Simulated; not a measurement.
# Be2Te2, r2SCAN with spin-orbit coupling: a self-consistent calculation at fixed positions

Program: an electronic-structure code (development build), plane waves with its own PAW datasets. The cell is strained, with displaced atoms. It was generated, and needn't be a real material.

## Input

Lengths are in Å, energies in eV and positions fractional. Keys for the starting density, mixing and convergence are left out.

```yaml
crystal:
  lattice:
    - [-2.677284, 5.337698, 2.648793]
    - [2.677003, -0.010342, 2.669195]
    - [2.674406, 2.671282, -0.007745]
  atoms:
    - { symbol: Be, position: [0.996855, 0.988778, 0.998683] }
    - { symbol: Be, position: [0.493697, 0.49896, 0.006509] }
    - { symbol: Te, position: [0.120473, 0.366522, 0.273949] }
    - { symbol: Te, position: [0.61789, 0.858084, 0.268631] }
kpoints:
  mp_grid: { grid: [3, 6, 6], shift: [0.0, 0.5, 0.0] }
magnetization:
  noncollinear: true
  spin_orbit: true
scf:
  occupations: { method: fermi_dirac }
hamiltonian:
  pseudopotentials: { kind: paw_fr }
  xc: r2scan
basis:
  ecutwfc: 500
```

## Result

- Free energy: -14154.7532 eV per cell, -3538.6883 eV per atom (its zero depends on the PAW datasets)
- Energy extrapolated to zero smearing: -14154.7532 eV per cell
- Valence electrons: 36
- k-points at the start of the run: 54
- Spin: spinor wavefunctions, with every site's spin moment under 0.01 μB

Electrons near each atom are the smooth valence density's integral over a sphere (radii in Å: Be 1.31, Te 1.40). The spheres may overlap, only waves up to 11 Å⁻¹ are summed, and the values aren't ionic charges.

| Atom | Electrons |
|---|---|
| Be 1 | 2.32 |
| Be 2 | 2.35 |
| Te 3 | 14.47 |
| Te 4 | 14.45 |

Long-wave Fourier components of the smooth valence density, as its integral over the cell times exp(-iG·r), in electrons:

| h k l | d, Å | Re | Im |
|---|---|---|---|
| 1 0 0 | 6.157 | -0.15 | -0.19 |
| 1 0 1 | 3.228 | -0.32 | 0.40 |
| 0 1 0 | 3.226 | -0.41 | 0.39 |
| 0 1 1 | 3.224 | 0.64 | 0.65 |
| 1 -1 0 | 3.094 | 2.15 | 19.4 |
| 0 0 1 | 3.090 | -1.27 | -19.2 |
| 2 0 0 | 3.079 | 2.71 | -19.2 |
| 1 1 1 | 3.079 | 1.63 | 19.3 |
| 1 -1 -1 | 2.676 | -16.0 | -1.52 |
| 2 0 1 | 2.673 | -16.1 | 1.07 |
| 1 1 0 | 2.668 | -15.9 | -1.91 |
| 2 -1 0 | 2.458 | -0.12 | 0.07 |
| 1 0 -1 | 2.453 | -0.11 | 0.05 |
| 2 1 1 | 2.443 | 0.66 | -0.61 |

This state isn't known to be the ground state.
